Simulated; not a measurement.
# Ba4Si4, PBE: a self-consistent calculation at fixed positions

Program: an electronic-structure code (development build), plane waves with its own PAW datasets. The cell is a known structure type with other elements put in, then strained and with its atoms displaced. It was generated, and needn't be a real material.

## Input

Lengths are in Å, energies in eV and positions fractional. Keys for the starting density, mixing and convergence are left out.

```yaml
crystal:
  lattice:
    - [5.809008, -0.184392, 0.058501]
    - [-0.244875, 7.900086, 0.061385]
    - [0.049003, 0.038718, 4.928257]
  atoms:
    - { symbol: Ba, position: [0.121485, 0.174336, 0.254345] }
    - { symbol: Ba, position: [0.871462, 0.82014, 0.751397] }
    - { symbol: Ba, position: [0.628927, 0.318971, 0.760733] }
    - { symbol: Ba, position: [0.367842, 0.68066, 0.254089] }
    - { symbol: Si, position: [0.635794, 0.026607, 0.245776] }
    - { symbol: Si, position: [0.354745, 0.962491, 0.752978] }
    - { symbol: Si, position: [0.14143, 0.46324, 0.743971] }
    - { symbol: Si, position: [0.858032, 0.543223, 0.251407] }
kpoints:
  mp_grid: { grid: [3, 3, 4], shift: [0.0, 0.5, 0.5] }
magnetization:
  spin_polarized: false
scf:
  occupations: { method: fermi_dirac, width: 0.0255 }
  lower_state_search: "off"
hamiltonian:
  pseudopotentials: { kind: paw }
  xc: pbe
basis:
  ecutwfc: 420
```

## Result

- Free energy: -26341.1066 eV per cell, -3292.6383 eV per atom (its zero depends on the PAW datasets)
- Energy extrapolated to zero smearing: -26341.1012 eV per cell
- Valence electrons: 56
- k-points at the start of the run: 18
- Spin: not polarised

Electrons near each atom are the smooth valence density's integral over a sphere (radii in Å: Ba 1.40, Si 1.40). The spheres may overlap, only waves up to 11 Å⁻¹ are summed, and the values aren't ionic charges.

| Atom | Electrons |
|---|---|
| Ba 1 | 7.46 |
| Ba 2 | 7.48 |
| Ba 3 | 7.47 |
| Ba 4 | 7.49 |
| Si 5 | 3.14 |
| Si 6 | 3.14 |
| Si 7 | 3.10 |
| Si 8 | 3.10 |

Long-wave Fourier components of the smooth valence density, as its integral over the cell times exp(-iG·r), in electrons:

| h k l | d, Å | Re | Im |
|---|---|---|---|
| 0 1 0 | 7.888 | 0.42 | 0.49 |
| 1 0 0 | 5.800 | 0.31 | 0.02 |
| 0 0 1 | 4.927 | 0.15 | -0.02 |
| 1 -1 0 | 4.819 | 1.03 | -0.01 |
| 1 1 0 | 4.538 | 1.45 | -0.09 |
| 0 1 1 | 4.210 | 0.41 | -0.47 |
| 0 1 -1 | 4.148 | -0.26 | -0.07 |
| 0 2 0 | 3.944 | -6.01 | -0.13 |
| 1 0 1 | 3.794 | -8.31 | 0.41 |
| 1 0 -1 | 3.717 | 7.55 | 0.62 |
| 1 -1 1 | 3.458 | 9.74 | -0.43 |
| 1 -1 -1 | 3.433 | -10.0 | -0.49 |
| 1 1 1 | 3.382 | -9.41 | 0.08 |
| 1 -2 0 | 3.361 | 7.52 | 0.17 |

This state isn't known to be the ground state.
